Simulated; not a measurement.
# Cu6As8, PBE: a self-consistent calculation at fixed positions

Program: an electronic-structure code (development build), plane waves with its own PAW datasets. The cell is a slab in vacuum. It was generated, and needn't be a real material.

## Input

Lengths are in Å, energies in eV and positions fractional. Keys for the starting density, mixing and convergence are left out.

```yaml
crystal:
  lattice:
    - [3.556361, 0.0, 0.0]
    - [-0.425379, -13.282089, 0.0]
    - [0.0, 0.0, 23.5078139]
  atoms:
    - { symbol: Cu, position: [0.013558, 0.044126, 0.56188102] }
    - { symbol: Cu, position: [0.549692, 0.539124, 0.48591555] }
    - { symbol: As, position: [0.510289, 0.042864, 0.49267649] }
    - { symbol: As, position: [0.004454, 0.554814, 0.554001] }
    - { symbol: As, position: [0.042979, 0.162345, 0.38450347] }
    - { symbol: As, position: [0.046148, 0.929054, 0.38319653] }
    - { symbol: As, position: [0.512982, 0.784481, 0.57951562] }
    - { symbol: As, position: [0.49772, 0.303237, 0.57981795] }
    - { symbol: As, position: [0.044759, 0.802031, 0.46550682] }
    - { symbol: As, position: [0.04919, 0.282846, 0.46582059] }
    - { symbol: Cu, position: [0.990374, 0.888326, 0.61251703] }
    - { symbol: Cu, position: [0.985686, 0.1997, 0.61680347] }
    - { symbol: Cu, position: [0.50799, 0.700205, 0.42881284] }
    - { symbol: Cu, position: [0.491442, 0.387839, 0.43520412] }
kpoints:
  mp_grid: { grid: [5, 2, 1], shift: [0.0, 0.5, 0.0] }
magnetization:
  spin_polarized: false
scf:
  occupations: { method: fermi_dirac }
hamiltonian:
  pseudopotentials: { kind: paw }
  xc: pbe
basis:
  ecutwfc: 420
```

## Result

- Free energy: -78588.2095 eV per cell, -5613.4435 eV per atom (its zero depends on the PAW datasets)
- Energy extrapolated to zero smearing: -78588.0478 eV per cell
- Valence electrons: 234
- k-points at the start of the run: 5
- Spin: not polarised

Electrons near each atom are the smooth valence density's integral over a sphere (radii in Å: Cu 1.40, As 1.40). The spheres may overlap, only waves up to 11 Å⁻¹ are summed, and the values aren't ionic charges.

| Atom | Electrons |
|---|---|
| Cu 1 | 18.48 |
| Cu 2 | 18.52 |
| As 3 | 13.69 |
| As 4 | 13.73 |
| As 5 | 13.62 |
| As 6 | 13.60 |
| As 7 | 13.76 |
| As 8 | 13.72 |
| As 9 | 13.87 |
| As 10 | 13.99 |
| Cu 11 | 18.41 |
| Cu 12 | 18.35 |
| Cu 13 | 18.35 |
| Cu 14 | 18.48 |

Long-wave Fourier components of the smooth valence density, as its integral over the cell times exp(-iG·r), in electrons:

| h k l | d, Å | Re | Im |
|---|---|---|---|
| 0 0 1 | 23.508 | -205 | 7.12 |
| 0 1 0 | 13.282 | 21.1 | -5.69 |
| 0 0 2 | 11.754 | 132 | -9.90 |
| 0 1 1 | 11.564 | -9.06 | 12.5 |
| 0 1 -1 | 11.564 | -15.3 | -6.13 |
| 0 1 2 | 8.802 | -14.3 | -15.0 |
| 0 1 -2 | 8.802 | -4.07 | 20.3 |
| 0 0 3 | 7.836 | -44.1 | 5.64 |
| 0 1 3 | 6.749 | 35.5 | 15.7 |
| 0 1 -3 | 6.749 | 24.8 | -31.4 |
| 0 2 0 | 6.641 | -13.8 | 7.12 |
| 0 2 1 | 6.391 | 7.31 | -7.60 |
| 0 2 -1 | 6.391 | 9.98 | -1.72 |
| 0 0 4 | 5.877 | -25.6 | 5.46 |

This state isn't known to be the ground state.
